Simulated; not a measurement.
# Ge4Cl4Te4, a composed functional: a self-consistent calculation at fixed positions

Program: an electronic-structure code (development build), plane waves with its own PAW datasets. The cell is a known structure type with other elements put in, at an estimated volume, with no exact symmetry. It was generated, and needn't be a real material.

## Input

Lengths are in Å, energies in eV and positions fractional. Keys for the starting density, mixing and convergence are left out.

```yaml
crystal:
  lattice:
    - [5.85106204, 0.00560846, -0.03510761]
    - [0.0138634, 14.28817217, 0.07535246]
    - [-0.02448852, 0.0212633, 4.01119891]
  atoms:
    - { symbol: Ge, position: [0.0441, 0.307588, 0.938865] }
    - { symbol: Ge, position: [0.982196, 0.699606, 0.975842] }
    - { symbol: Ge, position: [0.519129, 0.182346, 0.525671] }
    - { symbol: Ge, position: [0.465256, 0.816217, 0.563913] }
    - { symbol: Cl, position: [0.311652, 0.435453, 0.024397] }
    - { symbol: Cl, position: [0.729703, 0.549442, 0.006527] }
    - { symbol: Cl, position: [0.770581, 0.069591, 0.506656] }
    - { symbol: Cl, position: [0.278801, 0.925071, 0.520069] }
    - { symbol: Te, position: [0.249728, 0.158485, 0.038154] }
    - { symbol: Te, position: [0.795059, 0.839946, 0.979824] }
    - { symbol: Te, position: [0.71159, 0.345244, 0.508331] }
    - { symbol: Te, position: [0.2384, 0.669774, 0.430221] }
kpoints:
  mp_grid: { grid: [3, 2, 5], shift: [0.0, 0.0, 0.0] }
magnetization:
  spin_polarized: false
scf:
  occupations: { method: fermi_dirac }
  lower_state_search: "off"
hamiltonian:
  pseudopotentials: { kind: paw }
  xc: { exchange: { slater: 0.51, pbe: 0.49 }, correlation: lda }
basis:
  ecutwfc: 420
```

## Result

- Free energy: -49093.0094 eV per cell, -4091.0841 eV per atom (its zero depends on the PAW datasets)
- Energy extrapolated to zero smearing: -49092.9012 eV per cell
- Valence electrons: 148
- k-points at the start of the run: 16
- Spin: not polarised

Electrons near each atom are the smooth valence density's integral over a sphere (radii in Å: Ge 1.40, Cl 1.28, Te 1.40). The spheres may overlap, only waves up to 11 Å⁻¹ are summed, and the values aren't ionic charges.

| Atom | Electrons |
|---|---|
| Ge 1 | 12.87 |
| Ge 2 | 13.26 |
| Ge 3 | 13.16 |
| Ge 4 | 13.54 |
| Cl 5 | 6.14 |
| Cl 6 | 6.12 |
| Cl 7 | 6.24 |
| Cl 8 | 6.48 |
| Te 9 | 14.29 |
| Te 10 | 14.33 |
| Te 11 | 14.09 |
| Te 12 | 14.26 |

Long-wave Fourier components of the smooth valence density, as its integral over the cell times exp(-iG·r), in electrons:

| h k l | d, Å | Re | Im |
|---|---|---|---|
| 0 1 0 | 14.288 | 1.98 | 0.71 |
| 0 2 0 | 7.144 | -44.7 | 2.94 |
| 1 0 0 | 5.851 | -1.83 | -3.49 |
| 1 1 0 | 5.418 | -11.2 | 5.77 |
| 1 -1 0 | 5.410 | -12.6 | -8.45 |
| 0 3 0 | 4.763 | -5.47 | -6.18 |
| 1 2 0 | 4.531 | -28.4 | 3.64 |
| 1 -2 0 | 4.522 | 17.8 | 7.34 |
| 0 0 1 | 4.011 | 0.92 | 6.11 |
| 0 1 1 | 3.872 | -8.23 | 4.79 |
| 0 1 -1 | 3.851 | -9.73 | -1.79 |
| 1 3 0 | 3.697 | 34.4 | -2.00 |
| 1 -3 0 | 3.690 | 33.1 | -1.01 |
| 0 4 0 | 3.572 | -25.1 | 1.49 |

This state isn't known to be the ground state.
